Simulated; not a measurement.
# Fe2Si2O6, a composed functional: a self-consistent calculation at fixed positions

Program: an electronic-structure code (development build), plane waves with its own PAW datasets. The cell is strained, with displaced atoms. It was generated, and needn't be a real material.

## Input

Lengths are in Å, energies in eV and positions fractional. Keys for the starting density, mixing and convergence are left out.

```yaml
crystal:
  lattice:
    - [-0.018674, 5.491694, -0.032489]
    - [4.993884, -2.763031, 0.019696]
    - [-0.001708, 0.014798, -2.467797]
  atoms:
    - { symbol: Fe, position: [0.511928, 0.503212, 0.002212] }
    - { symbol: Fe, position: [0.998277, 0.492498, 0.989545] }
    - { symbol: Si, position: [0.00174, 0.995337, 0.975129] }
    - { symbol: Si, position: [0.514642, 0.00698, 0.475225] }
    - { symbol: O, position: [0.703396, 0.992505, 0.995551] }
    - { symbol: O, position: [0.296722, 0.997516, 0.982373] }
    - { symbol: O, position: [0.334466, 0.666691, 0.473145] }
    - { symbol: O, position: [0.6604, 0.32169, 0.522697] }
    - { symbol: O, position: [0.105604, 0.212743, 0.516509] }
    - { symbol: O, position: [0.882945, 0.771622, 0.52301] }
kpoints:
  mp_grid: { grid: [2, 2, 5], shift: [0, 0, 0] }
magnetization:
  spin_polarized: false
scf:
  occupations: { method: fermi_dirac }
hamiltonian:
  pseudopotentials: { kind: paw }
  xc:
    exchange: hjs_pbesol
    correlation: pbesol
    exx: { coeff: 0.203, omega: 0.291 }
basis:
  ecutwfc: 420
```

## Result

The hybrid ran on the mesh above. Its free energy and density were then corrected to a 4×4×7 mesh, by adding the change that a PBEsol run showed between the two meshes.

- Free energy: -13530.6989 eV per cell, -1353.0699 eV per atom (its zero depends on the PAW datasets)
- Valence electrons: 76
- k-points at the start of the run: 12
- Spin: not polarised

Electrons near each atom are the smooth valence density's integral over a sphere (radii in Å: Fe 1.40, Si 1.40, O 0.95). The spheres may overlap, only waves up to 11 Å⁻¹ are summed, and the values aren't ionic charges.

| Atom | Electrons |
|---|---|
| Fe 1 | 16.14 |
| Fe 2 | 16.11 |
| Si 3 | 9.81 |
| Si 4 | 9.30 |
| O 5 | 6.30 |
| O 6 | 6.24 |
| O 7 | 5.93 |
| O 8 | 6.04 |
| O 9 | 6.14 |
| O 10 | 6.13 |

Long-wave Fourier components of the smooth valence density, as the integral over the cell of the density times exp(-iG·r), in electrons:

| h k l | d, Å | Re | Im |
|---|---|---|---|
| 0 1 0 | 4.984 | -15.2 | -0.15 |
| 1 -1 0 | 4.824 | -0.12 | -0.14 |
| 1 0 0 | 4.796 | -0.41 | 1.54 |
| 1 -2 0 | 2.852 | 2.25 | -0.70 |
| 1 1 0 | 2.834 | 1.75 | -1.57 |
| 2 -1 0 | 2.746 | -10.3 | 1.93 |
| 0 2 0 | 2.492 | 17.5 | -0.04 |
| 0 0 1 | 2.468 | 12.4 | 1.99 |
| 2 -2 0 | 2.412 | 12.2 | -1.36 |
| 2 0 0 | 2.398 | 12.1 | -1.40 |
| 0 1 -1 | 2.213 | -10.3 | -0.16 |
| 0 1 1 | 2.210 | -8.59 | 0.38 |
| 1 -1 1 | 2.207 | -2.06 | -0.12 |
| 1 0 1 | 2.203 | -4.08 | 2.08 |

This state isn't known to be the ground state. Spin polarisation was switched off, and a magnetic state may lie much lower.
